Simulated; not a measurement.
# MoBiCs2Cl6, r2SCAN: a self-consistent calculation at fixed positions

Program: an electronic-structure code (development build), plane waves with its own PAW datasets. The cell is a known structure type with other elements put in, then strained and with its atoms displaced. It was generated, and needn't be a real material.

## Input

Lengths are in Å, energies in eV and positions fractional. Keys for the starting density, mixing and convergence are left out.

```yaml
crystal:
  lattice:
    - [0.061873, 5.25305, 5.246219]
    - [5.203646, 0.094334, 5.213759]
    - [5.254851, 5.271794, 0.043129]
  atoms:
    - { symbol: Mo, position: [0.986469, 0.994446, 0.014686] }
    - { symbol: Bi, position: [0.526928, 0.496057, 0.453863] }
    - { symbol: Cs, position: [0.26695, 0.264947, 0.244123] }
    - { symbol: Cs, position: [0.719695, 0.779505, 0.765859] }
    - { symbol: Cl, position: [0.805111, 0.26409, 0.19955] }
    - { symbol: Cl, position: [0.238041, 0.743032, 0.266567] }
    - { symbol: Cl, position: [0.284707, 0.686957, 0.743378] }
    - { symbol: Cl, position: [0.759855, 0.259507, 0.741305] }
    - { symbol: Cl, position: [0.255519, 0.237159, 0.750671] }
    - { symbol: Cl, position: [0.737717, 0.715665, 0.227351] }
kpoints:
  mp_grid: { grid: [3, 3, 3], shift: [0.5, 0.5, 0.0] }
magnetization:
  spin_polarized: false
scf:
  occupations: { method: fermi_dirac }
  lower_state_search: "off"
hamiltonian:
  pseudopotentials: { kind: paw }
  xc: r2scan
basis:
  ecutwfc: 500
```

## Result

- Free energy: -35261.2454 eV per cell, -3526.1245 eV per atom (its zero depends on the PAW datasets)
- Energy extrapolated to zero smearing: -35261.1264 eV per cell
- Valence electrons: 89
- k-points at the start of the run: 14
- Spin: not polarised

Electrons near each atom are the smooth valence density's integral over a sphere (radii in Å: Mo 1.40, Bi 1.40, Cs 1.40, Cl 1.28). The spheres may overlap, only waves up to 11 Å⁻¹ are summed, and the values aren't ionic charges.

| Atom | Electrons |
|---|---|
| Mo 1 | 12.41 |
| Bi 2 | 12.94 |
| Cs 3 | 6.68 |
| Cs 4 | 6.69 |
| Cl 5 | 6.36 |
| Cl 6 | 6.31 |
| Cl 7 | 6.27 |
| Cl 8 | 6.27 |
| Cl 9 | 6.26 |
| Cl 10 | 6.42 |

Long-wave Fourier components of the smooth valence density, as its integral over the cell times exp(-iG·r), in electrons:

| h k l | d, Å | Re | Im |
|---|---|---|---|
| 1 1 1 | 6.089 | -3.62 | -2.24 |
| 0 0 1 | 6.023 | 2.46 | -4.06 |
| 1 0 0 | 5.994 | -1.34 | 2.67 |
| 0 1 0 | 5.944 | -4.05 | -0.66 |
| 1 0 1 | 5.214 | 21.8 | 1.22 |
| 1 1 0 | 5.208 | 21.6 | -2.39 |
| 0 1 1 | 5.197 | 22.0 | 3.28 |
| 1 1 2 | 3.721 | 16.7 | 3.01 |
| 2 1 1 | 3.712 | 18.1 | -3.95 |
| 1 2 1 | 3.682 | 19.5 | -5.29 |
| 1 0 -1 | 3.675 | 17.6 | 2.73 |
| 0 1 -1 | 3.658 | 17.0 | -3.22 |
| 1 -1 0 | 3.642 | 18.2 | 2.59 |
| 2 1 2 | 3.175 | -3.82 | -2.76 |

This state isn't known to be the ground state.
